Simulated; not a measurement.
# HfHg2F6, r2SCAN with spin-orbit coupling: a self-consistent calculation at fixed positions

Program: an electronic-structure code (development build), plane waves with its own PAW datasets. The cell is a known structure type with other elements put in, then strained and with its atoms displaced. It was generated, and needn't be a real material.

## Input

Lengths are in Å, energies in eV and positions fractional. Keys for the starting density, mixing and convergence are left out.

```yaml
crystal:
  lattice:
    - [2.805918, 4.900747, -0.043843]
    - [-2.842808, 4.922045, -0.022285]
    - [-0.016868, -0.029874, 4.439077]
  atoms:
    - { symbol: Hf, position: [0.99715, 0.00629, 0.999369] }
    - { symbol: Hg, position: [0.33784, 0.33896, 0.697964] }
    - { symbol: Hg, position: [0.670081, 0.661836, 0.309153] }
    - { symbol: F, position: [0.154304, 0.672702, 0.198905] }
    - { symbol: F, position: [0.158294, 0.164669, 0.191887] }
    - { symbol: F, position: [0.672358, 0.167134, 0.199154] }
    - { symbol: F, position: [0.825521, 0.331651, 0.803391] }
    - { symbol: F, position: [0.318306, 0.831037, 0.786285] }
    - { symbol: F, position: [0.851225, 0.823753, 0.802487] }
kpoints:
  mp_grid: { grid: [4, 4, 4], shift: [0.0, 0.0, 0.0] }
magnetization:
  noncollinear: true
  spin_orbit: true
scf:
  occupations: { method: fermi_dirac }
hamiltonian:
  pseudopotentials: { kind: paw_fr }
  xc: r2scan
basis:
  ecutwfc: 500
```

## Result

- Free energy: -48173.7440 eV per cell, -5352.6382 eV per atom (its zero depends on the PAW datasets)
- Energy extrapolated to zero smearing: -48173.6812 eV per cell
- Valence electrons: 108
- k-points at the start of the run: 36
- Spin: spinor wavefunctions, with every site's spin moment under 0.01 μB

Electrons near each atom are the smooth valence density's integral over a sphere (radii in Å: Hf 1.40, Hg 1.40, F 0.96). The spheres may overlap, only waves up to 11 Å⁻¹ are summed, and the values aren't ionic charges.

| Atom | Electrons |
|---|---|
| Hf 1 | 26.50 |
| Hg 2 | 18.28 |
| Hg 3 | 18.28 |
| F 4 | 6.84 |
| F 5 | 6.91 |
| F 6 | 6.86 |
| F 7 | 6.87 |
| F 8 | 6.85 |
| F 9 | 6.87 |

Long-wave Fourier components of the smooth valence density, as its integral over the cell times exp(-iG·r), in electrons:

| h k l | d, Å | Re | Im |
|---|---|---|---|
| 0 1 0 | 4.913 | 10.7 | -0.43 |
| 1 1 0 | 4.911 | 14.3 | 0.51 |
| 1 0 0 | 4.880 | 13.4 | 0.82 |
| 0 0 1 | 4.439 | 22.0 | 0.53 |
| 1 1 -1 | 3.315 | 38.1 | -1.03 |
| 1 0 -1 | 3.306 | 12.3 | 0.76 |
| 0 1 -1 | 3.294 | 13.1 | -1.31 |
| 0 1 1 | 3.293 | 36.7 | -2.27 |
| 1 1 1 | 3.271 | 11.2 | 1.63 |
| 1 0 1 | 3.262 | 38.9 | -0.52 |
| 1 2 0 | 2.842 | 29.8 | -2.13 |
| 1 -1 0 | 2.824 | 29.7 | -1.35 |
| 2 1 0 | 2.823 | 29.9 | -0.53 |
| 0 2 0 | 2.456 | -9.68 | -1.43 |

A later search on this cell and these settings reached a state 4.8 meV per atom lower, so the state above isn't the ground state.
